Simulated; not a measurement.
# Ru4Ge4Lu4, r2SCAN: a self-consistent calculation at fixed positions

Program: an electronic-structure code (development build), plane waves with its own PAW datasets. The cell is strained, with displaced atoms. It was generated, and needn't be a real material.

## Input

Lengths are in Å, energies in eV and positions fractional. Keys for the starting density, mixing and convergence are left out.

```yaml
crystal:
  lattice:
    - [6.971017, -0.091771, -0.114058]
    - [-0.056884, 4.230538, -0.077501]
    - [-0.121263, -0.13293, 7.40682]
  atoms:
    - { symbol: Ru, position: [0.160642, 0.275337, 0.562612] }
    - { symbol: Ru, position: [0.308164, 0.785358, 0.059819] }
    - { symbol: Ru, position: [0.674272, 0.219131, 0.928474] }
    - { symbol: Ru, position: [0.861737, 0.775331, 0.481696] }
    - { symbol: Ge, position: [0.780527, 0.234254, 0.619632] }
    - { symbol: Ge, position: [0.715862, 0.714574, 0.107182] }
    - { symbol: Ge, position: [0.319295, 0.238437, 0.894455] }
    - { symbol: Ge, position: [0.21626, 0.728541, 0.375825] }
    - { symbol: Lu, position: [0.491444, 0.225463, 0.349636] }
    - { symbol: Lu, position: [0.000463, 0.779308, 0.811602] }
    - { symbol: Lu, position: [0.995913, 0.246086, 0.173446] }
    - { symbol: Lu, position: [0.50311, 0.74712, 0.691599] }
kpoints:
  mp_grid: { grid: [3, 4, 3], shift: [0.0, 0.5, 0.0] }
magnetization:
  spin_polarized: false
scf:
  occupations: { method: fermi_dirac }
  lower_state_search: "off"
hamiltonian:
  pseudopotentials: { kind: paw }
  xc: r2scan
basis:
  ecutwfc: 500
```

## Result

- Free energy: -99756.3500 eV per cell, -8313.0292 eV per atom (its zero depends on the PAW datasets)
- Energy extrapolated to zero smearing: -99756.2181 eV per cell
- Valence electrons: 220
- k-points at the start of the run: 18
- Spin: not polarised

Electrons near each atom are the smooth valence density's integral over a sphere (radii in Å: Ru 1.40, Ge 1.40, Lu 1.40). The spheres may overlap, only waves up to 11 Å⁻¹ are summed, and the values aren't ionic charges.

| Atom | Electrons |
|---|---|
| Ru 1 | 15.24 |
| Ru 2 | 15.34 |
| Ru 3 | 15.41 |
| Ru 4 | 15.37 |
| Ge 5 | 13.62 |
| Ge 6 | 13.13 |
| Ge 7 | 13.41 |
| Ge 8 | 13.39 |
| Lu 9 | 22.91 |
| Lu 10 | 23.07 |
| Lu 11 | 22.92 |
| Lu 12 | 22.96 |

Long-wave Fourier components of the smooth valence density, as its integral over the cell times exp(-iG·r), in electrons:

| h k l | d, Å | Re | Im |
|---|---|---|---|
| 0 0 1 | 7.400 | -2.03 | 8.36 |
| 1 0 0 | 6.966 | 2.31 | -1.16 |
| 1 0 -1 | 5.159 | 11.1 | 3.24 |
| 1 0 1 | 4.990 | -3.57 | -2.25 |
| 0 1 0 | 4.227 | 10.0 | -0.36 |
| 0 1 -1 | 3.730 | 28.2 | -1.00 |
| 0 0 2 | 3.700 | -4.29 | -1.39 |
| 1 -1 0 | 3.659 | -2.53 | -2.64 |
| 0 1 1 | 3.614 | -21.6 | 4.88 |
| 1 1 0 | 3.571 | 2.07 | 6.11 |
| 2 0 0 | 3.483 | 17.3 | 4.72 |
| 1 0 -2 | 3.314 | -18.9 | 13.3 |
| 1 -1 1 | 3.299 | -3.68 | 4.02 |
| 1 1 -1 | 3.279 | 11.9 | -14.3 |

This state isn't known to be the ground state.
